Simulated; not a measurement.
# Ce2Sb4Ag2, a composed functional: a self-consistent calculation at fixed positions

Program: an electronic-structure code (development build), plane waves with its own PAW datasets. The cell is a crystal's, with a point defect. It was generated, and needn't be a real material.

## Input

Lengths are in Å, energies in eV and positions fractional. Keys for the starting density, mixing and convergence are left out.

```yaml
crystal:
  lattice:
    - [4.273794, -0.022241, -0.012663]
    - [-0.022241, 4.222556, 0.00503]
    - [-0.03111, 0.012359, 10.54932]
  atoms:
    - { symbol: Ce, position: [0.710938, 0.218616, 0.998657] }
    - { symbol: Sb, position: [0.238544, 0.740647, 0.994571] }
    - { symbol: Ag, position: [0.756788, 0.252889, 0.513054] }
    - { symbol: Ag, position: [0.238973, 0.739269, 0.50138] }
    - { symbol: Sb, position: [0.255676, 0.263343, 0.662299] }
    - { symbol: Sb, position: [0.70411, 0.733194, 0.329708] }
    - { symbol: Sb, position: [0.237278, 0.248488, 0.236473] }
    - { symbol: Ce, position: [0.781219, 0.758559, 0.761174] }
kpoints:
  mp_grid: { grid: [4, 4, 2], shift: [0.5, 0.5, 0.0] }
magnetization:
  spin_polarized: false
scf:
  occupations: { method: fermi_dirac }
  lower_state_search: standard
hamiltonian:
  pseudopotentials: { kind: paw }
  xc: { exchange: r2scan, correlation: pbe }
basis:
  ecutwfc: 500
```

## Result

- Free energy: -54381.6607 eV per cell, -6797.7076 eV per atom (its zero depends on the PAW datasets)
- Energy extrapolated to zero smearing: -54381.4636 eV per cell
- Valence electrons: 122
- k-points at the start of the run: 16
- Spin: not polarised

Electrons near each atom are the smooth valence density's integral over a sphere (radii in Å: Ce 1.40, Sb 1.40, Ag 1.40). The spheres may overlap, only waves up to 11 Å⁻¹ are summed, and the values aren't ionic charges.

| Atom | Electrons |
|---|---|
| Ce 1 | 9.47 |
| Sb 2 | 13.41 |
| Ag 3 | 18.25 |
| Ag 4 | 18.24 |
| Sb 5 | 13.40 |
| Sb 6 | 13.12 |
| Sb 7 | 13.04 |
| Ce 8 | 9.41 |

Long-wave Fourier components of the smooth valence density, as the integral over the cell of the density times exp(-iG·r), in electrons:

| h k l | d, Å | Re | Im |
|---|---|---|---|
| 0 0 1 | 10.549 | -23.6 | -1.36 |
| 0 0 2 | 5.275 | 20.7 | -3.51 |
| 1 0 0 | 4.274 | -0.51 | -9.03 |
| 0 1 0 | 4.222 | -2.18 | 0.07 |
| 1 0 -1 | 3.969 | -1.05 | -7.02 |
| 1 0 1 | 3.953 | -0.30 | -1.23 |
| 0 1 1 | 3.923 | 5.05 | 4.82 |
| 0 1 -1 | 3.917 | 0.93 | 3.97 |
| 0 0 3 | 3.516 | 4.62 | 10.5 |
| 1 0 -2 | 3.330 | 16.9 | 1.03 |
| 1 0 2 | 3.311 | -15.4 | -3.00 |
| 0 1 2 | 3.300 | -21.6 | 8.01 |
| 0 1 -2 | 3.293 | 21.3 | 8.17 |
| 1 -1 0 | 3.019 | -7.77 | 1.99 |

This state isn't known to be the ground state. Spin polarisation was switched off, and a magnetic state may lie much lower.
